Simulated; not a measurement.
# Li4Er4O8, PBE: a self-consistent calculation at fixed positions

Program: an electronic-structure code (development build), plane waves with its own PAW datasets. The cell is a known structure type with other elements put in, then strained and with its atoms displaced. It was generated, and needn't be a real material.

## Input

Lengths are in Å, energies in eV and positions fractional. Keys for the starting density, mixing and convergence are left out.

```yaml
crystal:
  lattice:
    - [6.265159, 0.004892, 0.062493]
    - [0.004944, 6.208301, -0.028755]
    - [-3.007081, -0.027691, 5.48398]
  atoms:
    - { symbol: Li, position: [0.254232, 0.611993, 0.991497] }
    - { symbol: Li, position: [0.764225, 0.124663, 0.517468] }
    - { symbol: Li, position: [0.766495, 0.373854, 0.011181] }
    - { symbol: Li, position: [0.244858, 0.881478, 0.508035] }
    - { symbol: Er, position: [0.241272, 0.138441, 0.001192] }
    - { symbol: Er, position: [0.737902, 0.611331, 0.492022] }
    - { symbol: Er, position: [0.765519, 0.873443, 0.028155] }
    - { symbol: Er, position: [0.240301, 0.378693, 0.489756] }
    - { symbol: O, position: [0.989475, 0.15235, 0.187343] }
    - { symbol: O, position: [0.981325, 0.642248, 0.285024] }
    - { symbol: O, position: [0.996689, 0.850204, 0.79733] }
    - { symbol: O, position: [0.998729, 0.32744, 0.688381] }
    - { symbol: O, position: [0.460853, 0.10543, 0.764567] }
    - { symbol: O, position: [0.536829, 0.607541, 0.744199] }
    - { symbol: O, position: [0.564155, 0.898768, 0.262361] }
    - { symbol: O, position: [0.459966, 0.402037, 0.254184] }
kpoints:
  mp_grid: { grid: [3, 3, 3], shift: [0.0, 0.0, 0.0] }
magnetization:
  spin_polarized: false
scf:
  occupations: { method: fermi_dirac }
  lower_state_search: "off"
hamiltonian:
  pseudopotentials: { kind: paw }
  xc: pbe
basis:
  ecutwfc: 420
```

## Result

- Free energy: -53723.3825 eV per cell, -3357.7114 eV per atom (its zero depends on the PAW datasets)
- Energy extrapolated to zero smearing: -53722.3025 eV per cell
- Valence electrons: 148
- k-points at the start of the run: 14
- Spin: not polarised

Electrons near each atom are the smooth valence density's integral over a sphere (radii in Å: Li 1.40, Er 1.40, O 0.95). The spheres may overlap, only waves up to 11 Å⁻¹ are summed, and the values aren't ionic charges.

| Atom | Electrons |
|---|---|
| Li 1 | 2.84 |
| Li 2 | 3.24 |
| Li 3 | 3.04 |
| Li 4 | 2.77 |
| Er 5 | 20.10 |
| Er 6 | 20.14 |
| Er 7 | 20.18 |
| Er 8 | 20.08 |
| O 9 | 5.69 |
| O 10 | 5.68 |
| O 11 | 5.60 |
| O 12 | 5.68 |
| O 13 | 5.60 |
| O 14 | 5.61 |
| O 15 | 5.63 |
| O 16 | 5.69 |

Long-wave Fourier components of the smooth valence density, as its integral over the cell times exp(-iG·r), in electrons:

| h k l | d, Å | Re | Im |
|---|---|---|---|
| 0 1 0 | 6.208 | -2.40 | -2.61 |
| 1 0 0 | 5.524 | 3.95 | 1.88 |
| 0 0 1 | 5.513 | -0.04 | -5.30 |
| 1 0 -1 | 5.370 | -1.05 | 0.03 |
| 0 1 -1 | 4.141 | 44.1 | -1.23 |
| 1 -1 0 | 4.133 | 48.7 | 2.94 |
| 1 1 0 | 4.120 | -43.2 | -1.07 |
| 0 1 1 | 4.104 | 48.0 | 0.31 |
| 1 1 -1 | 4.074 | -4.31 | -0.48 |
| 1 -1 -1 | 4.049 | 0.82 | 2.34 |
| 1 0 1 | 3.216 | 6.92 | -1.10 |
| 2 0 -1 | 3.131 | 0.12 | 0.90 |
| 1 0 -2 | 3.126 | -0.59 | 1.59 |
| 0 2 0 | 3.104 | -0.71 | -0.45 |

This state isn't known to be the ground state.
